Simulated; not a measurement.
# O6Ba2MoMn, PBE +U: a self-consistent calculation at fixed positions

Program: an electronic-structure code (development build), plane waves with its own PAW datasets. The cell is strained, with displaced atoms. It was generated, and needn't be a real material.

## Input

Lengths are in Å, energies in eV and positions fractional. Keys for the starting density, mixing and convergence are left out.

```yaml
crystal:
  lattice:
    - [-0.150341, 3.869098, 4.105876]
    - [4.019949, -0.155883, 4.111419]
    - [4.100478, 3.95517, -0.236413]
  atoms:
    - { symbol: O, position: [0.738302, 0.263262, 0.262708] }
    - { symbol: O, position: [0.264986, 0.737674, 0.267112] }
    - { symbol: O, position: [0.273952, 0.736239, 0.739849] }
    - { symbol: O, position: [0.741836, 0.261405, 0.730917] }
    - { symbol: O, position: [0.248969, 0.263542, 0.736647] }
    - { symbol: O, position: [0.737271, 0.73424, 0.264209] }
    - { symbol: Ba, position: [0.253447, 0.253419, 0.2543] }
    - { symbol: Ba, position: [0.755256, 0.754726, 0.745548] }
    - { symbol: Mo, position: [0.505119, 0.506136, 0.492862], spin: 2.0 }
    - { symbol: Mn, position: [0.007346, 0.991581, 0.993389], spin: -4.5 }
kpoints:
  mp_grid: { grid: [4, 4, 4], shift: [0.0, 0.0, 0.0] }
magnetization:
  spin_polarized: true
scf:
  occupations: { method: fermi_dirac, width: 0.0407 }
hamiltonian:
  pseudopotentials: { kind: paw }
  xc: pbe
  hubbard:
    projectors: all-electron-ortho-atomic
    sites: [{ species: Mo, l: d, u: 3.31, j: 0.88 }]
basis:
  ecutwfc: 420
```

## Result

- Free energy: -24163.8909 eV per cell, -2416.3891 eV per atom (its zero depends on the PAW datasets)
- Energy extrapolated to zero smearing: -24163.8851 eV per cell
- Valence electrons: 85
- k-points at the start of the run: 36
- Spin: collinear
- Total spin moment of the cell: about -4.7 μB

Electrons near each atom are the smooth valence density's integral over a sphere (radii in Å: O 0.95, Ba 1.40, Mo 1.40, Mn 1.40). The spheres may overlap, only waves up to 11 Å⁻¹ are summed, and the values aren't ionic charges. The spin moments are the program's own, from other spheres that don't overlap.

| Atom | Electrons | Spin moment, μB |
|---|---|---|
| O 1 | 5.68 | -0.04 |
| O 2 | 5.74 | -0.02 |
| O 3 | 5.69 | -0.05 |
| O 4 | 5.72 | -0.03 |
| O 5 | 5.64 | -0.06 |
| O 6 | 5.69 | -0.04 |
| Ba 7 | 7.39 | 0.00 |
| Ba 8 | 7.39 | 0.00 |
| Mo 9 | 13.55 | -0.01 |
| Mn 10 | 14.23 | -3.86 |

Eigenvalues of the Hubbard occupation matrices (spin up; spin down):

- Mo 9 4d: 0.39 0.40 0.40 0.41 0.46; 0.39 0.40 0.41 0.43 0.43

Long-wave Fourier components of the smooth valence density, as its integral over the cell times exp(-iG·r), in electrons:

| h k l | d, Å | Re | Im |
|---|---|---|---|
| 0 0 1 | 4.898 | -1.30 | 0.10 |
| 0 1 0 | 4.784 | -0.63 | 0.99 |
| 1 0 0 | 4.765 | -0.26 | -0.22 |
| 1 1 1 | 4.543 | 0.24 | 0.83 |
| 1 1 0 | 4.216 | 21.3 | -1.14 |
| 0 1 1 | 4.130 | 21.3 | 1.67 |
| 1 0 1 | 3.984 | 21.4 | 0.44 |
| 1 0 -1 | 3.037 | 15.9 | -2.10 |
| 0 1 -1 | 2.986 | 15.8 | -0.66 |
| 1 -1 0 | 2.896 | 15.1 | -0.09 |
| 1 2 1 | 2.871 | 14.8 | -0.12 |
| 1 1 2 | 2.840 | 14.7 | 1.62 |
| 2 1 1 | 2.813 | 14.4 | -2.09 |
| 1 1 -1 | 2.604 | 3.27 | 0.56 |

This state isn't known to be the ground state.
